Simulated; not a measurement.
# Cs2Br6RePb, PBE +U: a self-consistent calculation at fixed positions

Program: an electronic-structure code (development build), plane waves with its own PAW datasets. The cell is a crystal's, with a point defect. It was generated, and needn't be a real material.

## Input

Lengths are in Å, energies in eV and positions fractional. Keys for the starting density, mixing and convergence are left out.

```yaml
crystal:
  lattice:
    - [0.055114, 5.561448, 5.474911]
    - [5.362795, 0.068037, 5.461988]
    - [5.428519, 5.614248, 0.002314]
  atoms:
    - { symbol: Cs, position: [0.249896, 0.252486, 0.246543] }
    - { symbol: Cs, position: [0.709648, 0.757841, 0.748694] }
    - { symbol: Br, position: [0.784213, 0.228476, 0.207279] }
    - { symbol: Br, position: [0.227699, 0.77296, 0.219945] }
    - { symbol: Br, position: [0.239891, 0.773251, 0.749056] }
    - { symbol: Br, position: [0.774656, 0.228794, 0.758983] }
    - { symbol: Br, position: [0.206231, 0.265598, 0.780922] }
    - { symbol: Br, position: [0.763008, 0.76407, 0.236268] }
    - { symbol: Re, position: [0.993145, 0.978665, 0.027145] }
    - { symbol: Pb, position: [0.598876, 0.477978, 0.464669] }
kpoints:
  mp_grid: { grid: [3, 3, 3], shift: [0.5, 0.0, 0.0] }
magnetization:
  spin_polarized: false
scf:
  occupations: { method: fermi_dirac }
  lower_state_search: "off"
hamiltonian:
  pseudopotentials: { kind: paw }
  xc: pbe
  hubbard:
    projectors: all-electron-ortho-atomic
    sites: [{ species: Re, l: d, u_eff: 0.53 }]
basis:
  ecutwfc: 420
```

## Result

- Free energy: -50821.0045 eV per cell, -5082.1004 eV per atom (its zero depends on the PAW datasets)
- Energy extrapolated to zero smearing: -50820.8939 eV per cell
- Valence electrons: 89
- k-points at the start of the run: 14
- Spin: not polarised

Electrons near each atom are the smooth valence density's integral over a sphere (radii in Å: Cs 1.40, Br 1.40, Re 1.40, Pb 1.40). The spheres may overlap, only waves up to 11 Å⁻¹ are summed, and the values aren't ionic charges.

| Atom | Electrons |
|---|---|
| Cs 1 | 6.68 |
| Cs 2 | 6.68 |
| Br 3 | 6.32 |
| Br 4 | 6.22 |
| Br 5 | 6.12 |
| Br 6 | 6.16 |
| Br 7 | 6.08 |
| Br 8 | 6.31 |
| Re 9 | 13.78 |
| Pb 10 | 12.01 |

Eigenvalues of the Hubbard occupation matrices (for one spin):

- Re 9 5d: 0.35 0.37 0.75 0.81 0.83

Long-wave Fourier components of the smooth valence density, as its integral over the cell times exp(-iG·r), in electrons:

| h k l | d, Å | Re | Im |
|---|---|---|---|
| 1 1 1 | 6.354 | 6.37 | 3.30 |
| 0 0 1 | 6.351 | 5.88 | -4.41 |
| 1 0 0 | 6.269 | 6.99 | 6.97 |
| 0 1 0 | 6.250 | 4.52 | 0.07 |
| 1 0 1 | 5.553 | 21.6 | -7.17 |
| 1 1 0 | 5.467 | 20.6 | -5.19 |
| 0 1 1 | 5.367 | 21.2 | 1.38 |
| 1 1 2 | 3.902 | 20.6 | -4.34 |
| 2 1 1 | 3.901 | 16.8 | -5.51 |
| 0 1 -1 | 3.890 | 19.9 | 1.66 |
| 1 0 -1 | 3.834 | 17.4 | -3.79 |
| 1 2 1 | 3.826 | 20.1 | 2.18 |
| 1 -1 0 | 3.817 | 17.5 | -3.79 |
| 2 1 2 | 3.356 | -0.31 | 3.33 |

This state isn't known to be the ground state.
